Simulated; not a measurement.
# F5Cd, r2SCAN with spin-orbit coupling: a self-consistent calculation at fixed positions

Program: an electronic-structure code (development build), plane waves with its own PAW datasets. The cell is a crystal's, with a point defect. It was generated, and needn't be a real material.

## Input

Lengths are in Å, energies in eV and positions fractional. Keys for the starting density, mixing and convergence are left out.

```yaml
crystal:
  lattice:
    - [5.928846, 0.066046, -0.133461]
    - [0.093831, 5.326264, 0.050629]
    - [-0.702753, -1.165842, 3.764612]
  atoms:
    - { symbol: F, position: [0.142794, 0.282241, 0.78848] }
    - { symbol: F, position: [0.855761, 0.725534, 0.17695] }
    - { symbol: F, position: [0.511934, 0.48965, 0.524988] }
    - { symbol: F, position: [0.685204, 0.129214, 0.877425] }
    - { symbol: F, position: [0.306653, 0.858829, 0.108654] }
    - { symbol: Cd, position: [0.51127, 0.494083, 0.008164] }
kpoints:
  mp_grid: { grid: [3, 4, 5], shift: [0.0, 0.5, 0.5] }
magnetization:
  noncollinear: true
  spin_orbit: true
scf:
  occupations: { method: fermi_dirac }
hamiltonian:
  pseudopotentials: { kind: paw_fr }
  xc: r2scan
total_charge: 2
basis:
  ecutwfc: 500
```

## Result

- Free energy: -12289.2276 eV per cell, -2048.2046 eV per atom (its zero depends on the PAW datasets)
- Energy extrapolated to zero smearing: -12288.8876 eV per cell
- Valence electrons: 53
- k-points at the start of the run: 30
- Spin: spinor wavefunctions, with every site's spin moment under 0.01 μB

Electrons near each atom are the smooth valence density's integral over a sphere (radii in Å: F 0.96, Cd 1.40). The spheres may overlap, only waves up to 11 Å⁻¹ are summed, and the values aren't ionic charges.

| Atom | Electrons |
|---|---|
| F 1 | 6.16 |
| F 2 | 6.18 |
| F 3 | 6.57 |
| F 4 | 6.24 |
| F 5 | 6.21 |
| Cd 6 | 18.47 |

Long-wave Fourier components of the smooth valence density, as its integral over the cell times exp(-iG·r), in electrons:

| h k l | d, Å | Re | Im |
|---|---|---|---|
| 1 0 0 | 5.808 | -20.4 | 1.63 |
| 0 1 0 | 5.104 | -16.9 | -0.67 |
| 1 -1 0 | 3.893 | 17.6 | -2.11 |
| 1 1 0 | 3.777 | 15.9 | -0.02 |
| 0 0 1 | 3.759 | 21.5 | 0.99 |
| 0 1 -1 | 3.549 | -19.8 | 1.46 |
| 1 0 -1 | 3.491 | -10.7 | 1.33 |
| 1 1 -1 | 3.284 | 10.5 | 0.62 |
| 2 0 0 | 2.904 | 8.31 | -3.01 |
| 1 0 1 | 2.902 | -7.27 | 0.82 |
| 1 -1 1 | 2.825 | -6.32 | -1.45 |
| 0 1 1 | 2.683 | 10.6 | 1.18 |
| 1 -1 -1 | 2.598 | 11.2 | -1.20 |
| 2 0 -1 | 2.559 | -11.8 | -0.27 |

A later search on this cell and these settings reached a state 625 meV per atom lower, so the state above isn't the ground state.
